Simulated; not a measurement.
# Tl8Os2, PBE: a self-consistent calculation at fixed positions

Program: an electronic-structure code (development build), plane waves with its own PAW datasets. The cell is a known structure type with other elements put in, then strained and with its atoms displaced. It was generated, and needn't be a real material.

## Input

Lengths are in Å, energies in eV and positions fractional. Keys for the starting density, mixing and convergence are left out.

```yaml
crystal:
  lattice:
    - [-0.047785, 4.985681, -0.027607]
    - [5.828042, -2.548243, -0.001772]
    - [-1.546357, 2.555744, -8.67658]
  atoms:
    - { symbol: Tl, position: [0.414998, 0.267879, 0.459609] }
    - { symbol: Tl, position: [0.583461, 0.729024, 0.537874] }
    - { symbol: Tl, position: [0.135282, 0.284876, 0.970009] }
    - { symbol: Tl, position: [0.831044, 0.72279, 0.04027] }
    - { symbol: Tl, position: [0.142412, 0.952142, 0.665492] }
    - { symbol: Tl, position: [0.875937, 0.091438, 0.304948] }
    - { symbol: Tl, position: [0.53517, 0.206538, 0.099108] }
    - { symbol: Tl, position: [0.441753, 0.793446, 0.884055] }
    - { symbol: Os, position: [0.14402, 0.649999, 0.291184] }
    - { symbol: Os, position: [0.831121, 0.37224, 0.709178] }
kpoints:
  mp_grid: { grid: [4, 3, 2], shift: [0.0, 0.5, 0.0] }
magnetization:
  spin_polarized: false
scf:
  occupations: { method: fermi_dirac }
  lower_state_search: "off"
hamiltonian:
  pseudopotentials: { kind: paw }
  xc: pbe
basis:
  ecutwfc: 420
```

## Result

- Free energy: -114309.3227 eV per cell, -11430.9323 eV per atom (its zero depends on the PAW datasets)
- Energy extrapolated to zero smearing: -114309.1277 eV per cell
- Valence electrons: 136
- k-points at the start of the run: 14
- Spin: not polarised

Electrons near each atom are the smooth valence density's integral over a sphere (radii in Å: Tl 1.40, Os 1.40). The spheres may overlap, only waves up to 11 Å⁻¹ are summed, and the values aren't ionic charges.

| Atom | Electrons |
|---|---|
| Tl 1 | 11.41 |
| Tl 2 | 11.37 |
| Tl 3 | 11.36 |
| Tl 4 | 11.34 |
| Tl 5 | 11.34 |
| Tl 6 | 11.34 |
| Tl 7 | 11.41 |
| Tl 8 | 11.37 |
| Os 9 | 14.31 |
| Os 10 | 14.29 |

Long-wave Fourier components of the smooth valence density, as its integral over the cell times exp(-iG·r), in electrons:

| h k l | d, Å | Re | Im |
|---|---|---|---|
| 0 0 1 | 8.666 | 1.00 | -0.88 |
| 0 1 0 | 5.719 | 0.69 | -1.33 |
| 0 1 -1 | 5.197 | 0.56 | 0.10 |
| 1 -1 1 | 4.534 | -0.36 | 2.38 |
| 1 0 0 | 4.456 | 2.64 | 0.10 |
| 0 1 1 | 4.438 | -1.68 | -1.38 |
| 1 -1 0 | 4.360 | -4.19 | -2.23 |
| 0 0 2 | 4.333 | 4.50 | -2.55 |
| 1 0 1 | 4.333 | 1.14 | -1.64 |
| 0 1 -2 | 3.777 | 3.05 | 1.35 |
| 1 -1 2 | 3.744 | 7.64 | -3.77 |
| 1 0 -1 | 3.675 | 5.47 | 4.07 |
| 1 0 2 | 3.475 | -10.6 | -1.54 |
| 1 -1 -1 | 3.467 | -4.24 | 2.90 |

This state isn't known to be the ground state.
